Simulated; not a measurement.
# Se3, r2SCAN: a self-consistent calculation at fixed positions

Program: an electronic-structure code (development build), plane waves with its own PAW datasets. The cell is a known structure type with other elements put in, at an estimated volume. It was generated, and needn't be a real material.

## Input

Lengths are in Å, energies in eV and positions fractional. Keys for the starting density, mixing and convergence are left out.

```yaml
crystal:
  lattice:
    - [0.0, 4.414316, 0.0]
    - [3.941181, -2.207158, 0.0]
    - [-0.121425, 0.0, -3.683577]
  atoms:
    - { symbol: Se, position: [0.324, 0.648, 0.325] }
    - { symbol: Se, position: [0.676, 0.352, 0.675] }
    - { symbol: Se, position: [0.0, 0.0, 0.0] }
kpoints:
  mp_grid: { grid: [5, 5, 5], shift: [0.0, 0.0, 0.0] }
magnetization:
  spin_polarized: false
scf:
  occupations: { method: tetrahedron }
  lower_state_search: "off"
hamiltonian:
  pseudopotentials: { kind: paw }
  xc: r2scan
basis:
  ecutwfc: 500
```

## Result

- Free energy: -16433.0989 eV per cell, -5477.6996 eV per atom (its zero depends on the PAW datasets)
- Valence electrons: 48
- k-points at the start of the run: 39
- Spin: not polarised

Electrons near each atom are the smooth valence density's integral over a sphere (radii in Å: Se 1.40). The spheres may overlap, only waves up to 11 Å⁻¹ are summed, and the values aren't ionic charges.

| Atom | Electrons |
|---|---|
| Se 1 | 14.72 |
| Se 2 | 14.72 |
| Se 3 | 14.71 |

Long-wave Fourier components of the smooth valence density, as its integral over the cell times exp(-iG·r), in electrons:

| h k l | d, Å | Re | Im |
|---|---|---|---|
| 0 1 0 | 3.939 | -2.43 | 0.00 |
| 1 0 0 | 3.851 | 1.27 | 0.00 |
| 1 -1 0 | 3.851 | 1.27 | 0.00 |
| 0 0 1 | 3.684 | 1.10 | 0.00 |
| 0 1 -1 | 2.736 | 1.15 | 0.00 |
| 1 0 -1 | 2.684 | 30.0 | 0.00 |
| 1 -1 1 | 2.684 | 30.0 | 0.00 |
| 0 1 1 | 2.647 | 29.4 | 0.00 |
| 1 0 1 | 2.641 | -1.83 | 0.00 |
| 1 -1 -1 | 2.641 | -1.83 | 0.00 |
| 1 1 0 | 2.257 | 25.9 | 0.00 |
| 1 -2 0 | 2.257 | 25.9 | 0.00 |
| 2 -1 0 | 2.207 | 25.7 | 0.00 |
| 0 2 0 | 1.970 | 3.33 | 0.00 |

This state isn't known to be the ground state.
